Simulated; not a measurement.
# Mo5SSe8, a composed functional +U: a self-consistent calculation at fixed positions

Program: an electronic-structure code (development build), plane waves with its own PAW datasets. The cell is a crystal's, with a point defect. It was generated, and needn't be a real material.

## Input

Lengths are in Å, energies in eV and positions fractional. Keys for the starting density, mixing and convergence are left out.

```yaml
crystal:
  lattice:
    - [4.898961, 2.863526, 3.775938]
    - [-4.774028, 2.646751, 3.776222]
    - [-0.125267, -5.627993, 3.862875]
  atoms:
    - { symbol: Mo, position: [0.246546, 0.4095, 0.579705] }
    - { symbol: Mo, position: [0.582107, 0.213237, 0.364903] }
    - { symbol: Mo, position: [0.38475, 0.5989, 0.213566] }
    - { symbol: S, position: [0.79206, 0.606451, 0.458267] }
    - { symbol: Mo, position: [0.476671, 0.789007, 0.606821] }
    - { symbol: Mo, position: [0.62368, 0.475553, 0.760697] }
    - { symbol: Se, position: [0.335915, 0.134737, 0.786851] }
    - { symbol: Se, position: [0.742174, 0.373566, 0.118146] }
    - { symbol: Se, position: [0.062568, 0.781167, 0.373606] }
    - { symbol: Se, position: [0.68047, 0.913984, 0.280095] }
    - { symbol: Se, position: [0.279005, 0.62274, 0.901467] }
    - { symbol: Se, position: [0.887857, 0.23883, 0.646368] }
    - { symbol: Se, position: [0.23013, 0.214565, 0.195309] }
    - { symbol: Se, position: [0.803419, 0.796095, 0.777475] }
kpoints:
  mp_grid: { grid: [3, 3, 3], shift: [0.0, 0.5, 0.0] }
magnetization:
  spin_polarized: false
scf:
  occupations: { method: fermi_dirac }
  lower_state_search: "off"
hamiltonian:
  pseudopotentials: { kind: paw }
  xc: { exchange: r2scan, correlation: pbesol }
  hubbard:
    projectors: all-electron-ortho-atomic
    sites: [{ species: Mo, l: d, u_eff: 1.45 }]
basis:
  ecutwfc: 500
```

## Result

- Free energy: -69643.0970 eV per cell, -4974.5069 eV per atom (its zero depends on the PAW datasets)
- Energy extrapolated to zero smearing: -69642.9429 eV per cell
- Valence electrons: 204
- k-points at the start of the run: 14
- Spin: not polarised

Electrons near each atom are the smooth valence density's integral over a sphere (radii in Å: Mo 1.40, S 1.32, Se 1.40). The spheres may overlap, only waves up to 11 Å⁻¹ are summed, and the values aren't ionic charges.

| Atom | Electrons |
|---|---|
| Mo 1 | 12.55 |
| Mo 2 | 12.84 |
| Mo 3 | 12.58 |
| S 4 | 5.49 |
| Mo 5 | 12.61 |
| Mo 6 | 12.74 |
| Se 7 | 15.09 |
| Se 8 | 15.22 |
| Se 9 | 15.05 |
| Se 10 | 15.37 |
| Se 11 | 15.39 |
| Se 12 | 15.09 |
| Se 13 | 14.96 |
| Se 14 | 15.20 |

Eigenvalues of the Hubbard occupation matrices (for one spin):

- Mo 1 4d: 0.40 0.42 0.54 0.56 0.66
- Mo 2 4d: 0.41 0.47 0.52 0.58 0.60
- Mo 3 4d: 0.33 0.41 0.49 0.64 0.72
- Mo 5 4d: 0.36 0.44 0.47 0.65 0.67
- Mo 6 4d: 0.43 0.46 0.48 0.54 0.66

Long-wave Fourier components of the smooth valence density, as its integral over the cell times exp(-iG·r), in electrons:

| h k l | d, Å | Re | Im |
|---|---|---|---|
| 0 0 1 | 6.820 | -18.0 | 3.67 |
| 1 0 0 | 6.805 | -24.8 | 1.37 |
| 0 1 0 | 6.633 | -17.5 | -2.54 |
| 1 0 -1 | 4.931 | -6.55 | -8.10 |
| 1 -1 0 | 4.833 | 9.96 | 6.90 |
| 0 1 1 | 4.767 | -14.4 | -11.6 |
| 0 1 -1 | 4.744 | -7.29 | 4.04 |
| 1 0 1 | 4.710 | -4.76 | -7.26 |
| 1 1 0 | 4.671 | 1.98 | 9.61 |
| 1 -1 -1 | 4.012 | 8.10 | -15.4 |
| 1 1 -1 | 3.905 | -10.4 | -2.74 |
| 1 -1 1 | 3.878 | -1.23 | 2.72 |
| 1 1 1 | 3.804 | 24.5 | -12.5 |
| 0 0 2 | 3.410 | -48.3 | -2.50 |

This state isn't known to be the ground state.
